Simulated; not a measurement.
# Li2Ga4Pd2, LDA: a self-consistent calculation at fixed positions

Program: an electronic-structure code (development build), plane waves with its own PAW datasets. The cell is strained, with displaced atoms. It was generated, and needn't be a real material.

## Input

Lengths are in Å, energies in eV and positions fractional. Keys for the starting density, mixing and convergence are left out.

```yaml
crystal:
  lattice:
    - [-3.119418, -0.026783, 3.126136]
    - [3.047412, 0.028044, 3.05413]
    - [0.054827, 6.212823, 0.001262]
  atoms:
    - { symbol: Li, position: [0.005151, 0.953881, 0.964521] }
    - { symbol: Li, position: [0.497031, 0.52537, 0.511313] }
    - { symbol: Ga, position: [0.977906, 0.557777, 0.273522] }
    - { symbol: Ga, position: [0.476904, 0.051244, 0.76145] }
    - { symbol: Ga, position: [0.059044, 0.470966, 0.758906] }
    - { symbol: Ga, position: [0.472436, 0.967978, 0.274413] }
    - { symbol: Pd, position: [0.050672, 0.044642, 0.512754] }
    - { symbol: Pd, position: [0.473603, 0.508314, 0.010112] }
kpoints:
  mp_grid: { grid: [4, 4, 3], shift: [0.0, 0.5, 0.5] }
magnetization:
  spin_polarized: false
scf:
  occupations: { method: fermi_dirac }
hamiltonian:
  pseudopotentials: { kind: paw }
  xc: lda
basis:
  ecutwfc: 420
```

## Result

- Free energy: -28923.6536 eV per cell, -3615.4567 eV per atom (its zero depends on the PAW datasets)
- Energy extrapolated to zero smearing: -28923.6172 eV per cell
- Valence electrons: 94
- k-points at the start of the run: 24
- Spin: not polarised

Electrons near each atom are the smooth valence density's integral over a sphere (radii in Å: Li 1.40, Ga 1.40, Pd 1.40). The spheres may overlap, only waves up to 11 Å⁻¹ are summed, and the values aren't ionic charges.

| Atom | Electrons |
|---|---|
| Li 1 | 3.06 |
| Li 2 | 3.00 |
| Ga 3 | 12.05 |
| Ga 4 | 12.27 |
| Ga 5 | 12.31 |
| Ga 6 | 12.14 |
| Pd 7 | 17.56 |
| Pd 8 | 17.42 |

Long-wave Fourier components of the smooth valence density, as its integral over the cell times exp(-iG·r), in electrons:

| h k l | d, Å | Re | Im |
|---|---|---|---|
| 0 0 1 | 6.212 | -2.05 | 1.25 |
| 1 0 0 | 4.416 | -1.10 | -12.9 |
| 0 1 0 | 4.314 | -0.52 | -1.63 |
| 1 0 -1 | 3.620 | -26.6 | 0.15 |
| 1 0 1 | 3.579 | -16.6 | 3.21 |
| 0 1 1 | 3.565 | -11.2 | 4.80 |
| 0 1 -1 | 3.522 | -32.0 | 2.05 |
| 0 0 2 | 3.106 | -8.77 | 5.03 |
| 1 1 0 | 3.090 | -10.4 | -3.11 |
| 1 -1 0 | 3.082 | -6.21 | -1.63 |
| 1 -1 -1 | 2.781 | 5.39 | 0.76 |
| 1 1 1 | 2.767 | -0.74 | 8.36 |
| 1 1 -1 | 2.765 | 7.06 | 8.62 |
| 1 -1 1 | 2.742 | -3.10 | 4.14 |

This state isn't known to be the ground state.
